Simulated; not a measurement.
# Tl2Sn2Sb2, PBE: a self-consistent calculation at fixed positions

Program: an electronic-structure code (development build), plane waves with its own PAW datasets. The cell is a known structure type with other elements put in, at an estimated volume. It was generated, and needn't be a real material.

## Input

Lengths are in Å, energies in eV and positions fractional. Keys for the starting density, mixing and convergence are left out.

```yaml
crystal:
  lattice:
    - [2.146294, 3.71749, 0.0]
    - [-2.146294, 3.71749, 0.0]
    - [0.0, 0.0, 12.967565]
  atoms:
    - { symbol: Tl, position: [0.3333, 0.3334, 0.7018] }
    - { symbol: Tl, position: [0.6666, 0.6667, 0.2018] }
    - { symbol: Sn, position: [0.0, 0.0, 0.0] }
    - { symbol: Sn, position: [0.0, 0.0, 0.5] }
    - { symbol: Sb, position: [0.3333, 0.3334, 0.3923] }
    - { symbol: Sb, position: [0.6666, 0.6667, 0.8923] }
kpoints:
  mp_grid: { grid: [5, 5, 2], shift: [0.0, 0.0, 0.5] }
magnetization:
  spin_polarized: false
scf:
  occupations: { method: fermi_dirac }
  lower_state_search: "off"
hamiltonian:
  pseudopotentials: { kind: paw }
  xc: pbe
basis:
  ecutwfc: 420
```

## Result

- Free energy: -47905.5750 eV per cell, -7984.2625 eV per atom (its zero depends on the PAW datasets)
- Energy extrapolated to zero smearing: -47905.5290 eV per cell
- Valence electrons: 84
- k-points at the start of the run: 15
- Spin: not polarised

Electrons near each atom are the smooth valence density's integral over a sphere (radii in Å: Tl 1.40, Sn 1.40, Sb 1.40). The spheres may overlap, only waves up to 11 Å⁻¹ are summed, and the values aren't ionic charges.

| Atom | Electrons |
|---|---|
| Tl 1 | 11.15 |
| Tl 2 | 11.15 |
| Sn 3 | 12.23 |
| Sn 4 | 12.23 |
| Sb 5 | 13.14 |
| Sb 6 | 13.14 |

Long-wave Fourier components of the smooth valence density, as its integral over the cell times exp(-iG·r), in electrons:

| h k l | d, Å | Re | Im |
|---|---|---|---|
| 0 0 2 | 6.484 | 11.8 | 13.0 |
| 0 1 0 | 3.717 | 0.40 | 0.01 |
| 1 0 0 | 3.717 | 0.40 | -0.01 |
| 1 1 0 | 3.717 | 0.41 | 0.00 |
| 0 1 1 | 3.574 | 2.44 | 17.9 |
| 0 1 -1 | 3.574 | -2.42 | 17.9 |
| 1 0 1 | 3.574 | 2.42 | 17.9 |
| 1 0 -1 | 3.574 | -2.44 | 17.9 |
| 1 1 1 | 3.574 | -2.43 | -17.9 |
| 1 1 -1 | 3.574 | 2.43 | -17.9 |
| 0 0 4 | 3.242 | 5.36 | 21.8 |
| 0 1 2 | 3.225 | 21.4 | -5.02 |
| 0 1 -2 | 3.225 | 21.4 | 5.02 |
| 1 0 2 | 3.225 | 21.4 | -5.02 |

This state isn't known to be the ground state.
